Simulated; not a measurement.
# Pd4Sb4Se4, PBE: a self-consistent calculation at fixed positions

Program: an electronic-structure code (development build), plane waves with its own PAW datasets. The cell matches entry 9004907 of the Crystallography Open Database, at 1.031 times its volume per atom.

## Input

Lengths are in Å, energies in eV and positions fractional. Keys for the starting density, mixing and convergence are left out.

```yaml
crystal:
  lattice:
    - [6.38186, 0.0, 0.0]
    - [0.0, 6.38186, 0.0]
    - [0.0, 0.0, 6.38186]
  atoms:
    - { symbol: Pd, position: [0.2539, 0.7461, 0.2461] }
    - { symbol: Pd, position: [0.2461, 0.2539, 0.7461] }
    - { symbol: Pd, position: [0.7539, 0.7539, 0.7539] }
    - { symbol: Pd, position: [0.7461, 0.2461, 0.2539] }
    - { symbol: Sb, position: [0.12677, 0.12677, 0.12677] }
    - { symbol: Sb, position: [0.37323, 0.87323, 0.62677] }
    - { symbol: Sb, position: [0.62677, 0.37323, 0.87323] }
    - { symbol: Sb, position: [0.87323, 0.62677, 0.37323] }
    - { symbol: Se, position: [0.63232, 0.86768, 0.13232] }
    - { symbol: Se, position: [0.86768, 0.13232, 0.63232] }
    - { symbol: Se, position: [0.13232, 0.63232, 0.86768] }
    - { symbol: Se, position: [0.36768, 0.36768, 0.36768] }
kpoints:
  mp_grid: { grid: [3, 3, 3], shift: [0.0, 0.0, 0.0] }
magnetization:
  spin_polarized: false
scf:
  occupations: { method: fermi_dirac }
  lower_state_search: "off"
hamiltonian:
  pseudopotentials: { kind: paw }
  xc: pbe
basis:
  ecutwfc: 420
```

## Result

- Free energy: -75710.5176 eV per cell, -6309.2098 eV per atom (its zero depends on the PAW datasets)
- Energy extrapolated to zero smearing: -75710.4162 eV per cell
- Valence electrons: 196
- k-points at the start of the run: 4
- Spin: not polarised

Electrons near each atom are the smooth valence density's integral over a sphere (radii in Å: Pd 1.40, Sb 1.40, Se 1.40). The spheres may overlap, only waves up to 11 Å⁻¹ are summed, and the values aren't ionic charges.

| Atom | Electrons |
|---|---|
| Pd 1 | 17.40 |
| Pd 2 | 17.40 |
| Pd 3 | 17.40 |
| Pd 4 | 17.40 |
| Sb 5 | 13.05 |
| Sb 6 | 13.05 |
| Sb 7 | 13.05 |
| Sb 8 | 13.05 |
| Se 9 | 14.98 |
| Se 10 | 14.98 |
| Se 11 | 14.98 |
| Se 12 | 14.98 |

Long-wave Fourier components of the smooth valence density, as its integral over the cell times exp(-iG·r), in electrons:

| h k l | d, Å | Re | Im |
|---|---|---|---|
| 0 1 1 | 4.513 | 0.00 | 4.83 |
| 0 1 -1 | 4.513 | 0.00 | 4.83 |
| 1 0 1 | 4.513 | 0.00 | 4.83 |
| 1 0 -1 | 4.513 | 0.00 | -4.83 |
| 1 1 0 | 4.513 | 0.00 | 4.83 |
| 1 -1 0 | 4.513 | 0.00 | 4.83 |
| 1 1 1 | 3.685 | -0.90 | -18.8 |
| 1 1 -1 | 3.685 | -0.90 | 18.8 |
| 1 -1 1 | 3.685 | -0.90 | 18.8 |
| 1 -1 -1 | 3.685 | -0.90 | -18.8 |
| 0 0 2 | 3.191 | -53.7 | 0.00 |
| 0 2 0 | 3.191 | -53.7 | 0.00 |
| 2 0 0 | 3.191 | -53.7 | 0.00 |
| 0 1 2 | 2.854 | 0.00 | -51.8 |

This state isn't known to be the ground state.
